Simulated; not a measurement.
# SnPd2Y, PBE: a self-consistent calculation at fixed positions

Program: an electronic-structure code (development build), plane waves with its own PAW datasets. The cell is a known structure type with other elements put in, then strained and with its atoms displaced. It was generated, and needn't be a real material.

## Input

Lengths are in Å, energies in eV and positions fractional. Keys for the starting density, mixing and convergence are left out.

```yaml
crystal:
  lattice:
    - [-0.0473, 3.391067, 3.358454]
    - [3.396426, -0.038922, 3.350077]
    - [3.378067, 3.364329, -0.020562]
  atoms:
    - { symbol: Sn, position: [0.484339, 0.510547, 0.525317] }
    - { symbol: Pd, position: [0.23664, 0.243567, 0.262137] }
    - { symbol: Pd, position: [0.727797, 0.765591, 0.760542] }
    - { symbol: "Y", position: [0.971439, 0.000393, 0.023296] }
kpoints:
  mp_grid: { grid: [5, 5, 5], shift: [0.5, 0.5, 0.5] }
magnetization:
  spin_polarized: false
scf:
  occupations: { method: fermi_dirac }
  lower_state_search: "off"
hamiltonian:
  pseudopotentials: { kind: paw }
  xc: pbe
basis:
  ecutwfc: 420
```

## Result

- Free energy: -23822.0350 eV per cell, -5955.5088 eV per atom (its zero depends on the PAW datasets)
- Energy extrapolated to zero smearing: -23822.0024 eV per cell
- Valence electrons: 61
- k-points at the start of the run: 63
- Spin: not polarised

Electrons near each atom are the smooth valence density's integral over a sphere (radii in Å: Sn 1.40, Pd 1.40, Y 1.40). The spheres may overlap, only waves up to 11 Å⁻¹ are summed, and the values aren't ionic charges.

| Atom | Electrons |
|---|---|
| Sn 1 | 12.29 |
| Pd 2 | 17.32 |
| Pd 3 | 17.32 |
| Y 4 | 8.96 |

Long-wave Fourier components of the smooth valence density, as the integral over the cell of the density times exp(-iG·r), in electrons:

| h k l | d, Å | Re | Im |
|---|---|---|---|
| 1 0 0 | 3.946 | -3.93 | 0.16 |
| 0 1 0 | 3.934 | -1.15 | 0.59 |
| 0 0 1 | 3.906 | -3.18 | 0.58 |
| 1 1 1 | 3.874 | -4.02 | 1.44 |
| 0 1 1 | 3.410 | -10.7 | -0.37 |
| 1 0 1 | 3.397 | -10.5 | -1.39 |
| 1 1 0 | 3.364 | -10.5 | -0.77 |
| 1 -1 0 | 2.430 | 29.2 | 4.45 |
| 1 0 -1 | 2.405 | 28.5 | 6.32 |
| 0 1 -1 | 2.395 | 29.0 | 1.94 |
| 2 1 1 | 2.386 | 28.7 | 2.92 |
| 1 2 1 | 2.385 | 28.7 | -1.44 |
| 1 1 2 | 2.384 | 28.6 | -3.36 |
| 1 -1 -1 | 2.068 | -0.89 | -0.45 |

This state isn't known to be the ground state.
